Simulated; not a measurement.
# Y2C2I2, PBE: a self-consistent calculation at fixed positions

Program: an electronic-structure code (development build), plane waves with its own PAW datasets. The cell is strained, with displaced atoms. It was generated, and needn't be a real material.

## Input

Lengths are in Å, energies in eV and positions fractional. Keys for the starting density, mixing and convergence are left out.

```yaml
crystal:
  lattice:
    - [0.008563, 3.838896, 0.031664]
    - [3.565184, -1.911503, -0.044569]
    - [0.621945, -0.083965, -10.448648]
  atoms:
    - { symbol: "Y", position: [0.122526, 0.285257, 0.86834] }
    - { symbol: "Y", position: [0.82954, 0.672296, 0.138833] }
    - { symbol: C, position: [0.438142, 0.861719, 0.973109] }
    - { symbol: C, position: [0.590717, 0.148113, 0.034029] }
    - { symbol: I, position: [0.196634, 0.372807, 0.339538] }
    - { symbol: I, position: [0.826088, 0.659492, 0.664663] }
kpoints:
  mp_grid: { grid: [5, 5, 2], shift: [0.0, 0.5, 0.0] }
magnetization:
  spin_polarized: false
scf:
  occupations: { method: fermi_dirac }
  lower_state_search: "off"
hamiltonian:
  pseudopotentials: { kind: paw }
  xc: pbe
basis:
  ecutwfc: 420
```

## Result

- Free energy: -23229.8393 eV per cell, -3871.6399 eV per atom (its zero depends on the PAW datasets)
- Energy extrapolated to zero smearing: -23229.8055 eV per cell
- Valence electrons: 64
- k-points at the start of the run: 26
- Spin: not polarised

Electrons near each atom are the smooth valence density's integral over a sphere (radii in Å: Y 1.40, C 1.06, I 1.40). The spheres may overlap, only waves up to 11 Å⁻¹ are summed, and the values aren't ionic charges.

| Atom | Electrons |
|---|---|
| Y 1 | 8.92 |
| Y 2 | 9.01 |
| C 3 | 4.41 |
| C 4 | 4.45 |
| I 5 | 15.17 |
| I 6 | 15.16 |

Long-wave Fourier components of the smooth valence density, as its integral over the cell times exp(-iG·r), in electrons:

| h k l | d, Å | Re | Im |
|---|---|---|---|
| 0 0 1 | 10.442 | 4.06 | -0.25 |
| 0 0 2 | 5.221 | -8.52 | 0.14 |
| 0 1 0 | 3.561 | -15.3 | 0.79 |
| 0 0 3 | 3.481 | 17.2 | -0.53 |
| 0 1 1 | 3.442 | 0.18 | 1.42 |
| 1 0 0 | 3.387 | 11.2 | 0.90 |
| 1 -1 0 | 3.371 | 12.0 | 0.72 |
| 0 1 -1 | 3.303 | 14.9 | -3.65 |
| 1 -1 -1 | 3.253 | -14.5 | -0.32 |
| 1 0 1 | 3.238 | -14.0 | 3.74 |
| 1 0 -1 | 3.205 | 5.22 | -0.75 |
| 1 -1 1 | 3.166 | 2.62 | 0.60 |
| 0 1 2 | 3.039 | 31.3 | -1.73 |
| 1 -1 -2 | 2.894 | 15.7 | 1.16 |

This state isn't known to be the ground state.
